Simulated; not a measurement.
# Ge2NdNi2, PBE: a self-consistent calculation at fixed positions

Program: an electronic-structure code (development build), plane waves with its own PAW datasets. The cell is a known structure type with other elements put in, then strained and with its atoms displaced. It was generated, and needn't be a real material.

## Input

Lengths are in Å, energies in eV and positions fractional. Keys for the starting density, mixing and convergence are left out.

```yaml
crystal:
  lattice:
    - [0.118778, 3.881632, 0.026032]
    - [4.077074, 0.118778, -0.007166]
    - [2.106724, 1.968244, -4.956137]
  atoms:
    - { symbol: Ge, position: [0.276168, 0.402522, 0.27802] }
    - { symbol: Ge, position: [0.592693, 0.616494, 0.7713] }
    - { symbol: Nd, position: [0.032388, 0.979821, 0.987591] }
    - { symbol: Ni, position: [0.73483, 0.284493, 0.489906] }
    - { symbol: Ni, position: [0.247237, 0.738989, 0.500606] }
kpoints:
  mp_grid: { grid: [5, 5, 4], shift: [0.0, 0.5, 0.0] }
magnetization:
  spin_polarized: false
scf:
  occupations: { method: gaussian, width: 0.0348 }
  lower_state_search: "off"
hamiltonian:
  pseudopotentials: { kind: paw }
  xc: pbe
basis:
  ecutwfc: 420
```

## Result

- Free energy: -27600.3335 eV per cell, -5520.0667 eV per atom (its zero depends on the PAW datasets)
- Energy extrapolated to zero smearing: -27600.3246 eV per cell
- Valence electrons: 78
- k-points at the start of the run: 51
- Spin: not polarised

Electrons near each atom are the smooth valence density's integral over a sphere (radii in Å: Ge 1.40, Nd 1.40, Ni 1.38). The spheres may overlap, only waves up to 11 Å⁻¹ are summed, and the values aren't ionic charges.

| Atom | Electrons |
|---|---|
| Ge 1 | 13.82 |
| Ge 2 | 13.35 |
| Nd 3 | 11.70 |
| Ni 4 | 18.14 |
| Ni 5 | 18.00 |

Long-wave Fourier components of the smooth valence density, as its integral over the cell times exp(-iG·r), in electrons:

| h k l | d, Å | Re | Im |
|---|---|---|---|
| 0 0 1 | 4.965 | -22.5 | -0.08 |
| 0 1 1 | 3.773 | -1.39 | 4.42 |
| 0 1 0 | 3.762 | -13.0 | 2.45 |
| 1 0 0 | 3.627 | -3.89 | -6.42 |
| 1 0 1 | 3.595 | -6.94 | -5.37 |
| 1 1 1 | 2.895 | -1.99 | 3.41 |
| 1 -1 0 | 2.727 | -4.62 | 2.76 |
| 0 1 2 | 2.574 | 16.4 | -3.66 |
| 0 1 -1 | 2.563 | 20.7 | 0.89 |
| 1 0 -1 | 2.534 | 17.5 | 6.54 |
| 1 1 0 | 2.509 | 28.0 | -1.41 |
| 1 0 2 | 2.501 | 12.3 | 0.47 |
| 1 1 2 | 2.493 | 30.4 | 1.45 |
| 0 0 2 | 2.483 | 12.8 | 7.52 |

This state isn't known to be the ground state.
